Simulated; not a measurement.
# Li4V4O12, PBE +U: a self-consistent calculation at fixed positions

Program: an electronic-structure code (development build), plane waves with its own PAW datasets. The cell is a known structure type with other elements put in, at an estimated volume. It was generated, and needn't be a real material.

## Input

Lengths are in Å, energies in eV and positions fractional. Keys for the starting density, mixing and convergence are left out.

```yaml
crystal:
  lattice:
    - [0.0, 8.68755176, 0.0]
    - [-5.01576555, 5.79169787, 4.50112788]
    - [0.0, 5.79169787, 4.50112788]
  atoms:
    - { symbol: Li, position: [0.45, 0.0, 0.825] }
    - { symbol: Li, position: [0.95, 0.5, 0.325] }
    - { symbol: Li, position: [0.45, 0.0, 0.325] }
    - { symbol: Li, position: [0.95, 0.5, 0.825] }
    - { symbol: V, position: [0.0, 0.0, 0.0] }
    - { symbol: V, position: [0.5, 0.5, 0.5] }
    - { symbol: V, position: [0.0, 0.0, 0.5] }
    - { symbol: V, position: [0.5, 0.5, 0.0] }
    - { symbol: O, position: [0.05545, 0.12355, 0.05075] }
    - { symbol: O, position: [0.55545, 0.62355, 0.55075] }
    - { symbol: O, position: [0.2362, 0.6957, 0.4786] }
    - { symbol: O, position: [0.7362, 0.1957, 0.9786] }
    - { symbol: O, position: [0.35975, 0.18075, 0.99355] }
    - { symbol: O, position: [0.85975, 0.68075, 0.49355] }
    - { symbol: O, position: [0.35975, 0.81925, 0.85505] }
    - { symbol: O, position: [0.85975, 0.31925, 0.35505] }
    - { symbol: O, position: [0.05545, 0.87645, 0.79785] }
    - { symbol: O, position: [0.55545, 0.37645, 0.29785] }
    - { symbol: O, position: [0.2362, 0.3043, 0.37] }
    - { symbol: O, position: [0.7362, 0.8043, 0.87] }
kpoints:
  mp_grid: { grid: [4, 4, 5], shift: [0.5, 0.0, 0.0] }
magnetization:
  spin_polarized: true
scf:
  occupations: { method: fermi_dirac }
hamiltonian:
  pseudopotentials: { kind: paw }
  xc: pbe
  hubbard:
    projectors: atomic
    sites:
      - { species: V, l: d, u_eff: 6.94 }
      - { species: O, l: p, u_eff: 6.45 }
basis:
  ecutwfc: 420
```

## Result

- Free energy: -19238.0738 eV per cell, -961.9037 eV per atom (its zero depends on the PAW datasets)
- Energy extrapolated to zero smearing: -19238.0738 eV per cell
- Valence electrons: 136
- k-points at the start of the run: 40
- Spin: collinear, with every site's spin moment under 0.01 μB

Electrons near each atom are the smooth valence density's integral over a sphere (radii in Å: Li 1.40, V 1.40, O 0.95). The spheres may overlap, only waves up to 11 Å⁻¹ are summed, and the values aren't ionic charges.

| Atom | Electrons |
|---|---|
| Li 1 | 3.44 |
| Li 2 | 3.44 |
| Li 3 | 3.44 |
| Li 4 | 3.44 |
| V 5 | 13.23 |
| V 6 | 13.23 |
| V 7 | 13.23 |
| V 8 | 13.23 |
| O 9 | 5.74 |
| O 10 | 5.74 |
| O 11 | 5.74 |
| O 12 | 5.74 |
| O 13 | 5.74 |
| O 14 | 5.74 |
| O 15 | 5.74 |
| O 16 | 5.74 |
| O 17 | 5.74 |
| O 18 | 5.74 |
| O 19 | 5.74 |
| O 20 | 5.74 |

Long-wave Fourier components of the smooth valence density, as the integral over the cell of the density times exp(-iG·r), in electrons:

| h k l | d, Å | Re | Im |
|---|---|---|---|
| 1 1 0 | 3.653 | 35.5 | -7.16 |
| 1 -1 0 | 3.653 | 35.5 | -7.16 |
| 2 2 2 | 3.653 | 35.5 | 7.16 |
| 2 0 0 | 2.666 | 28.1 | 7.16 |
| 1 1 2 | 2.666 | 28.1 | -7.16 |
| 1 3 2 | 2.666 | 28.1 | -7.16 |
| 0 2 0 | 2.508 | 12.3 | 0.00 |
| 3 1 2 | 2.508 | 12.3 | 0.00 |
| 3 3 2 | 2.508 | 12.3 | 0.00 |
| 0 2 2 | 2.251 | -2.90 | -29.5 |
| 0 1 -1 | 2.191 | 29.2 | -15.1 |
| 0 3 1 | 2.191 | -29.2 | -15.1 |
| 3 0 1 | 2.191 | 29.2 | -15.1 |
| 3 2 1 | 2.191 | -29.2 | 15.1 |

This state isn't known to be the ground state.
